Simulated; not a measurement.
# Ba3Te3Na3, PBE: a self-consistent calculation at fixed positions

Program: an electronic-structure code (development build), plane waves with its own PAW datasets. The cell is a known structure type with other elements put in, then strained and with its atoms displaced. It was generated, and needn't be a real material.

## Input

Lengths are in Å, energies in eV and positions fractional. Keys for the starting density, mixing and convergence are left out.

```yaml
crystal:
  lattice:
    - [4.223934, 7.376324, -0.011324]
    - [-4.156558, 7.337424, -0.035731]
    - [0.014374, -0.015999, 5.035125]
  atoms:
    - { symbol: Ba, position: [0.574492, 0.425777, 0.490273] }
    - { symbol: Ba, position: [0.399953, 0.999235, 0.49296] }
    - { symbol: Ba, position: [0.998837, 0.58778, 0.505466] }
    - { symbol: Te, position: [0.337463, 0.340725, 0.015093] }
    - { symbol: Te, position: [0.654296, 0.6827, 0.028053] }
    - { symbol: Na, position: [0.221963, 0.775277, 0.00956] }
    - { symbol: Na, position: [0.754963, 0.004436, 0.981011] }
    - { symbol: Na, position: [0.003928, 0.242036, 0.98909] }
    - { symbol: Te, position: [0.996257, 0.991911, 0.497799] }
kpoints:
  mp_grid: { grid: [3, 3, 4], shift: [0.0, 0.0, 0.5] }
magnetization:
  spin_polarized: false
scf:
  occupations: { method: gaussian, width: 0.2806 }
  lower_state_search: "off"
hamiltonian:
  pseudopotentials: { kind: paw }
  xc: pbe
basis:
  ecutwfc: 420
```

## Result

- Free energy: -43256.2480 eV per cell, -4806.2498 eV per atom (its zero depends on the PAW datasets)
- Energy extrapolated to zero smearing: -43256.0480 eV per cell
- Valence electrons: 105
- k-points at the start of the run: 18
- Spin: not polarised

Electrons near each atom are the smooth valence density's integral over a sphere (radii in Å: Ba 1.40, Te 1.40, Na 1.40). The spheres may overlap, only waves up to 11 Å⁻¹ are summed, and the values aren't ionic charges.

| Atom | Electrons |
|---|---|
| Ba 1 | 7.39 |
| Ba 2 | 7.40 |
| Ba 3 | 7.39 |
| Te 4 | 14.15 |
| Te 5 | 14.16 |
| Na 6 | 8.30 |
| Na 7 | 8.28 |
| Na 8 | 8.27 |
| Te 9 | 14.16 |

Long-wave Fourier components of the smooth valence density, as its integral over the cell times exp(-iG·r), in electrons:

| h k l | d, Å | Re | Im |
|---|---|---|---|
| 1 1 0 | 7.356 | 4.29 | 1.25 |
| 1 0 0 | 7.311 | 3.13 | -1.20 |
| 0 1 0 | 7.253 | 4.78 | 2.06 |
| 0 0 1 | 5.035 | 16.8 | -3.20 |
| 2 1 0 | 4.250 | 22.1 | -2.82 |
| 1 2 0 | 4.216 | 23.2 | 2.16 |
| 1 -1 0 | 4.190 | 23.5 | 3.93 |
| 1 1 -1 | 4.168 | -10.2 | -0.48 |
| 0 1 -1 | 4.152 | -11.9 | -2.65 |
| 1 0 1 | 4.150 | -12.6 | 2.61 |
| 1 0 -1 | 4.143 | -11.5 | -2.88 |
| 1 1 1 | 4.143 | -12.9 | 1.01 |
| 0 1 1 | 4.120 | -8.46 | 1.44 |
| 2 2 0 | 3.678 | 0.09 | 3.85 |

This state isn't known to be the ground state.
